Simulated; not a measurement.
# Cu4Si2Mg2S8, r2SCAN: a self-consistent calculation at fixed positions

Program: an electronic-structure code (development build), plane waves with its own PAW datasets. The cell is strained, with displaced atoms. It was generated, and needn't be a real material.

## Input

Lengths are in Å, energies in eV and positions fractional. Keys for the starting density, mixing and convergence are left out.

```yaml
crystal:
  lattice:
    - [7.484823, 0.00706, 0.015828]
    - [0.006019, 6.406862, -0.020571]
    - [0.012931, -0.019712, 6.112973]
  atoms:
    - { symbol: Cu, position: [0.271238, 0.168255, 0.458539] }
    - { symbol: Cu, position: [0.22855, 0.827462, 0.029513] }
    - { symbol: Cu, position: [0.732565, 0.163648, 0.499186] }
    - { symbol: Cu, position: [0.742358, 0.847144, 0.005118] }
    - { symbol: Si, position: [0.008491, 0.34905, 0.017279] }
    - { symbol: Si, position: [0.522055, 0.690751, 0.523367] }
    - { symbol: Mg, position: [0.033744, 0.647185, 0.518319] }
    - { symbol: Mg, position: [0.476759, 0.333279, 0.962636] }
    - { symbol: S, position: [0.180301, 0.140406, 0.11842] }
    - { symbol: S, position: [0.25461, 0.85602, 0.591331] }
    - { symbol: S, position: [0.760926, 0.147001, 0.130284] }
    - { symbol: S, position: [0.729639, 0.841542, 0.630765] }
    - { symbol: S, position: [0.018097, 0.33375, 0.628296] }
    - { symbol: S, position: [0.512407, 0.669923, 0.157364] }
    - { symbol: S, position: [0.017883, 0.616214, 0.105504] }
    - { symbol: S, position: [0.475298, 0.412514, 0.621641] }
kpoints:
  mp_grid: { grid: [3, 3, 3], shift: [0.5, 0.5, 0.5] }
magnetization:
  spin_polarized: false
scf:
  occupations: { method: fermi_dirac }
  lower_state_search: "off"
hamiltonian:
  pseudopotentials: { kind: paw }
  xc: r2scan
basis:
  ecutwfc: 500
```

## Result

- Free energy: -38910.3674 eV per cell, -2431.8980 eV per atom (its zero depends on the PAW datasets)
- Energy extrapolated to zero smearing: -38910.3674 eV per cell
- Valence electrons: 152
- k-points at the start of the run: 14
- Spin: not polarised

Electrons near each atom are the smooth valence density's integral over a sphere (radii in Å: Cu 1.40, Si 1.40, Mg 1.40, S 1.32). The spheres may overlap, only waves up to 11 Å⁻¹ are summed, and the values aren't ionic charges.

| Atom | Electrons |
|---|---|
| Cu 1 | 18.84 |
| Cu 2 | 18.84 |
| Cu 3 | 18.59 |
| Cu 4 | 18.92 |
| Si 5 | 4.55 |
| Si 6 | 4.42 |
| Mg 7 | 9.46 |
| Mg 8 | 9.13 |
| S 9 | 5.86 |
| S 10 | 5.59 |
| S 11 | 5.59 |
| S 12 | 5.74 |
| S 13 | 5.52 |
| S 14 | 5.52 |
| S 15 | 5.94 |
| S 16 | 5.81 |

Long-wave Fourier components of the smooth valence density, as the integral over the cell of the density times exp(-iG·r), in electrons:

| h k l | d, Å | Re | Im |
|---|---|---|---|
| 1 0 0 | 7.485 | -1.08 | -3.93 |
| 0 1 0 | 6.407 | 22.8 | 0.32 |
| 0 0 1 | 6.113 | -0.79 | -6.15 |
| 1 1 0 | 4.872 | -1.16 | 14.5 |
| 1 -1 0 | 4.863 | -1.69 | -5.00 |
| 1 0 1 | 4.744 | -8.79 | -0.69 |
| 1 0 -1 | 4.725 | 2.73 | 3.52 |
| 0 1 -1 | 4.437 | 1.91 | 44.2 |
| 0 1 1 | 4.409 | 1.29 | 31.4 |
| 1 -1 1 | 3.820 | 8.06 | 3.13 |
| 1 1 -1 | 3.814 | 12.5 | -0.47 |
| 1 1 1 | 3.806 | 0.86 | 0.37 |
| 1 -1 -1 | 3.791 | 11.1 | 1.31 |
| 2 0 0 | 3.742 | -43.4 | -10.8 |

This state isn't known to be the ground state.
